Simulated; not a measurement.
# Cs2Au2Te2, BLYP: a self-consistent calculation at fixed positions

Program: an electronic-structure code (development build), plane waves with its own PAW datasets. The cell is strained, with displaced atoms. It was generated, and needn't be a real material.

## Input

Lengths are in Å, energies in eV and positions fractional. Keys for the starting density, mixing and convergence are left out.

```yaml
crystal:
  lattice:
    - [6.16908, -0.136437, -0.023574]
    - [-0.117018, 5.346951, -0.0038]
    - [-0.027222, -0.005116, 7.374556]
  atoms:
    - { symbol: Cs, position: [0.2479, 0.497662, 0.719734] }
    - { symbol: Cs, position: [0.751558, 0.506638, 0.284706] }
    - { symbol: Au, position: [0.989548, 0.000616, 0.991225] }
    - { symbol: Au, position: [0.494519, 0.009097, 0.001265] }
    - { symbol: Te, position: [0.249262, 0.989966, 0.298949] }
    - { symbol: Te, position: [0.749749, 0.013258, 0.711614] }
kpoints:
  mp_grid: { grid: [3, 4, 3], shift: [0.0, 0.5, 0.0] }
magnetization:
  spin_polarized: false
scf:
  occupations: { method: fermi_dirac }
  lower_state_search: "off"
hamiltonian:
  pseudopotentials: { kind: paw }
  xc: blyp
basis:
  ecutwfc: 420
```

## Result

- Free energy: -51730.0261 eV per cell, -8621.6710 eV per atom (its zero depends on the PAW datasets)
- Energy extrapolated to zero smearing: -51730.0260 eV per cell
- Valence electrons: 88
- k-points at the start of the run: 18
- Spin: not polarised

Electrons near each atom are the smooth valence density's integral over a sphere (radii in Å: Cs 1.40, Au 1.40, Te 1.40). The spheres may overlap, only waves up to 11 Å⁻¹ are summed, and the values aren't ionic charges.

| Atom | Electrons |
|---|---|
| Cs 1 | 6.68 |
| Cs 2 | 6.68 |
| Au 3 | 17.88 |
| Au 4 | 17.84 |
| Te 5 | 14.15 |
| Te 6 | 14.22 |

Long-wave Fourier components of the smooth valence density, as the integral over the cell of the density times exp(-iG·r), in electrons:

| h k l | d, Å | Re | Im |
|---|---|---|---|
| 0 0 1 | 7.374 | 24.1 | 1.10 |
| 1 0 0 | 6.165 | 0.17 | 0.50 |
| 0 1 0 | 5.343 | 46.7 | -1.09 |
| 1 0 -1 | 4.747 | 13.6 | 0.23 |
| 1 0 1 | 4.712 | -13.8 | 2.06 |
| 0 1 -1 | 4.330 | 23.3 | -1.79 |
| 0 1 1 | 4.323 | 27.3 | -0.07 |
| 1 -1 0 | 4.128 | -1.50 | -0.34 |
| 1 1 0 | 3.952 | 1.32 | 1.19 |
| 0 0 2 | 3.687 | 0.57 | 2.79 |
| 1 -1 -1 | 3.608 | 29.2 | 0.06 |
| 1 -1 1 | 3.596 | -28.4 | 0.94 |
| 1 1 -1 | 3.492 | 27.5 | 0.83 |
| 1 1 1 | 3.475 | -28.2 | 2.97 |

This state isn't known to be the ground state.
